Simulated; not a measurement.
# Mn4Co4Si4, r2SCAN: a self-consistent calculation at fixed positions

Program: an electronic-structure code (development build), plane waves with its own PAW datasets. The cell is strained, with displaced atoms. It was generated, and needn't be a real material.

## Input

Lengths are in Å, energies in eV and positions fractional. Keys for the starting density, mixing and convergence are left out.

```yaml
crystal:
  lattice:
    - [5.777351, 0.051646, 0.166417]
    - [0.032759, 3.776822, 0.077308]
    - [0.195989, 0.143536, 6.782229]
  atoms:
    - { symbol: Mn, position: [0.996156, 0.280872, 0.194789] }
    - { symbol: Mn, position: [0.5048, 0.747246, 0.664373] }
    - { symbol: Mn, position: [0.497488, 0.290859, 0.292989] }
    - { symbol: Mn, position: [0.005242, 0.754818, 0.824787] }
    - { symbol: Co, position: [0.13938, 0.241921, 0.545158] }
    - { symbol: Co, position: [0.357897, 0.756938, 0.06511] }
    - { symbol: Co, position: [0.628975, 0.224097, 0.946743] }
    - { symbol: Co, position: [0.848869, 0.72603, 0.434489] }
    - { symbol: Si, position: [0.733102, 0.233374, 0.627603] }
    - { symbol: Si, position: [0.766579, 0.755776, 0.13028] }
    - { symbol: Si, position: [0.235314, 0.259925, 0.902132] }
    - { symbol: Si, position: [0.236485, 0.772681, 0.380149] }
kpoints:
  mp_grid: { grid: [3, 5, 3], shift: [0.5, 0.0, 0.5] }
magnetization:
  spin_polarized: false
scf:
  occupations: { method: fermi_dirac }
  lower_state_search: "off"
hamiltonian:
  pseudopotentials: { kind: paw }
  xc: r2scan
basis:
  ecutwfc: 500
```

## Result

- Free energy: -38696.6542 eV per cell, -3224.7212 eV per atom (its zero depends on the PAW datasets)
- Energy extrapolated to zero smearing: -38696.3868 eV per cell
- Valence electrons: 144
- k-points at the start of the run: 23
- Spin: not polarised

Electrons near each atom are the smooth valence density's integral over a sphere (radii in Å: Mn 1.40, Co 1.39, Si 1.40). The spheres may overlap, only waves up to 11 Å⁻¹ are summed, and the values aren't ionic charges.

| Atom | Electrons |
|---|---|
| Mn 1 | 14.82 |
| Mn 2 | 14.62 |
| Mn 3 | 14.67 |
| Mn 4 | 14.57 |
| Co 5 | 17.12 |
| Co 6 | 17.24 |
| Co 7 | 17.17 |
| Co 8 | 17.32 |
| Si 9 | 3.94 |
| Si 10 | 4.11 |
| Si 11 | 3.89 |
| Si 12 | 4.12 |

Long-wave Fourier components of the smooth valence density, as the integral over the cell of the density times exp(-iG·r), in electrons:

| h k l | d, Å | Re | Im |
|---|---|---|---|
| 0 0 1 | 6.770 | 0.20 | -5.53 |
| 1 0 0 | 5.770 | -0.96 | -0.07 |
| 1 0 1 | 4.521 | -15.1 | -1.14 |
| 1 0 -1 | 4.272 | -14.5 | -0.87 |
| 0 1 0 | 3.774 | -3.24 | 0.65 |
| 0 0 2 | 3.385 | 10.5 | -1.13 |
| 0 1 1 | 3.355 | -13.7 | 5.02 |
| 0 1 -1 | 3.240 | 21.0 | -7.40 |
| 1 1 0 | 3.181 | -2.31 | -1.01 |
| 1 -1 0 | 3.136 | -0.47 | -0.92 |
| 1 0 2 | 2.995 | -21.2 | 5.89 |
| 1 1 1 | 2.955 | 28.7 | 9.19 |
| 2 0 0 | 2.885 | 27.4 | -1.61 |
| 1 0 -2 | 2.849 | 19.9 | -8.23 |

This state isn't known to be the ground state. Spin polarisation was switched off, and a magnetic state may lie much lower.
